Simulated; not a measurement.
# La2C2N4Pb2, a composed functional: a self-consistent calculation at fixed positions

Program: an electronic-structure code (development build), plane waves with its own PAW datasets. The cell is a known structure type with other elements put in, then strained and with its atoms displaced. It was generated, and needn't be a real material.

## Input

Lengths are in Å, energies in eV and positions fractional. Keys for the starting density, mixing and convergence are left out.

```yaml
crystal:
  lattice:
    - [5.383263, 0.115084, -0.013229]
    - [0.087019, 4.006924, 0.052255]
    - [-1.439582, 0.065715, 7.345062]
  atoms:
    - { symbol: La, position: [0.81364, 0.242119, 0.261279] }
    - { symbol: La, position: [0.171581, 0.750653, 0.738255] }
    - { symbol: C, position: [0.648014, 0.252101, 0.642017] }
    - { symbol: C, position: [0.353808, 0.743093, 0.358516] }
    - { symbol: "N", position: [0.573218, 0.754221, 0.331231] }
    - { symbol: "N", position: [0.434924, 0.256026, 0.664334] }
    - { symbol: Pb, position: [0.752006, 0.748388, 0.956047] }
    - { symbol: Pb, position: [0.256493, 0.248433, 0.042792] }
    - { symbol: "N", position: [0.12908, 0.742963, 0.374211] }
    - { symbol: "N", position: [0.868798, 0.255088, 0.617059] }
kpoints:
  mp_grid: { grid: [4, 5, 3], shift: [0.0, 0.0, 0.0] }
magnetization:
  spin_polarized: false
scf:
  occupations: { method: fermi_dirac, width: 0.0542 }
  lower_state_search: "off"
hamiltonian:
  pseudopotentials: { kind: paw }
  xc: { exchange: r2scan, correlation: pbesol }
basis:
  ecutwfc: 500
```

## Result

- Free energy: -38472.6316 eV per cell, -3847.2632 eV per atom (its zero depends on the PAW datasets)
- Energy extrapolated to zero smearing: -38472.6114 eV per cell
- Valence electrons: 78
- k-points at the start of the run: 31
- Spin: not polarised

Electrons near each atom are the smooth valence density's integral over a sphere (radii in Å: La 1.40, C 1.06, N 1.02, Pb 1.40). The spheres may overlap, only waves up to 11 Å⁻¹ are summed, and the values aren't ionic charges.

| Atom | Electrons |
|---|---|
| La 1 | 8.34 |
| La 2 | 8.32 |
| C 3 | 5.36 |
| C 4 | 5.18 |
| N 5 | 5.37 |
| N 6 | 5.45 |
| Pb 7 | 12.24 |
| Pb 8 | 12.24 |
| N 9 | 5.36 |
| N 10 | 5.38 |

Long-wave Fourier components of the smooth valence density, as its integral over the cell times exp(-iG·r), in electrons:

| h k l | d, Å | Re | Im |
|---|---|---|---|
| 0 0 1 | 7.340 | 6.52 | -0.16 |
| 1 0 0 | 5.276 | 0.41 | 0.59 |
| 1 0 -1 | 4.746 | -0.69 | -0.83 |
| 0 1 0 | 4.003 | -0.21 | -0.02 |
| 1 0 1 | 3.935 | 2.05 | 0.27 |
| 0 0 2 | 3.670 | 0.19 | -0.02 |
| 0 1 1 | 3.554 | 1.33 | -0.18 |
| 0 1 -1 | 3.476 | -0.89 | 0.61 |
| 1 0 -2 | 3.333 | 3.40 | -0.51 |
| 1 1 0 | 3.264 | -2.04 | 1.14 |
| 1 -1 0 | 3.119 | 2.21 | -0.67 |
| 1 1 -1 | 3.099 | -12.4 | 0.10 |
| 1 -1 -1 | 3.022 | 11.4 | -0.81 |
| 1 1 1 | 2.878 | -25.1 | 0.07 |

This state isn't known to be the ground state.
